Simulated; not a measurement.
# Cu2F4, a composed functional: a self-consistent calculation at fixed positions

Program: an electronic-structure code (development build), plane waves with its own PAW datasets. The cell is strained, with displaced atoms. It was generated, and needn't be a real material.

## Input

Lengths are in Å, energies in eV and positions fractional. Keys for the starting density, mixing and convergence are left out.

```yaml
crystal:
  lattice:
    - [3.357394, 0.063872, 0.050984]
    - [0.088193, 4.616204, 0.001661]
    - [0.617161, 0.012065, 4.575203]
  atoms:
    - { symbol: Cu, position: [0.97636, 0.932286, 0.017843] }
    - { symbol: Cu, position: [0.451244, 0.502781, 0.52889] }
    - { symbol: F, position: [0.961884, 0.304678, 0.282943] }
    - { symbol: F, position: [0.58866, 0.809956, 0.203196] }
    - { symbol: F, position: [0.0529, 0.727356, 0.719317] }
    - { symbol: F, position: [0.424656, 0.19044, 0.818974] }
kpoints:
  mp_grid: { grid: [3, 2, 2], shift: [0, 0, 0] }
magnetization:
  spin_polarized: false
scf:
  occupations: { method: fermi_dirac }
hamiltonian:
  pseudopotentials: { kind: paw }
  xc:
    exchange: pbe
    correlation: pbe
    exx: { coeff: 0.41, omega: 0.198 }
basis:
  ecutwfc: 420
```

## Result

The hybrid ran on the mesh above. Its free energy and density were then corrected to a 5×4×4 mesh, by adding the change that a PBE run showed between the two meshes.

- Free energy: -16474.5595 eV per cell, -2745.7599 eV per atom (its zero depends on the PAW datasets)
- Valence electrons: 66
- k-points at the start of the run: 8
- Spin: not polarised

Electrons near each atom are the smooth valence density's integral over a sphere (radii in Å: Cu 1.40, F 0.96). The spheres may overlap, only waves up to 11 Å⁻¹ are summed, and the values aren't ionic charges.

| Atom | Electrons |
|---|---|
| Cu 1 | 20.43 |
| Cu 2 | 18.78 |
| F 3 | 6.74 |
| F 4 | 6.96 |
| F 5 | 6.90 |
| F 6 | 6.76 |

Long-wave Fourier components of the smooth valence density, as its integral over the cell times exp(-iG·r), in electrons:

| h k l | d, Å | Re | Im |
|---|---|---|---|
| 0 1 0 | 4.614 | 0.02 | 7.17 |
| 0 0 1 | 4.565 | 2.04 | 0.83 |
| 1 0 0 | 3.319 | 1.38 | -2.42 |
| 0 1 -1 | 3.245 | 30.4 | 8.33 |
| 0 1 1 | 3.245 | 29.8 | 1.97 |
| 1 0 1 | 2.897 | 30.9 | 2.00 |
| 1 1 0 | 2.744 | 17.2 | 11.7 |
| 1 -1 0 | 2.647 | 22.3 | 0.36 |
| 1 0 -1 | 2.513 | 12.3 | 9.68 |
| 1 1 1 | 2.490 | -19.4 | 6.96 |
| 1 -1 1 | 2.418 | 17.2 | -7.37 |
| 0 2 0 | 2.307 | 6.27 | 10.6 |
| 0 0 2 | 2.283 | 8.86 | -6.24 |
| 1 1 -1 | 2.234 | 9.83 | 1.05 |

This state isn't known to be the ground state.
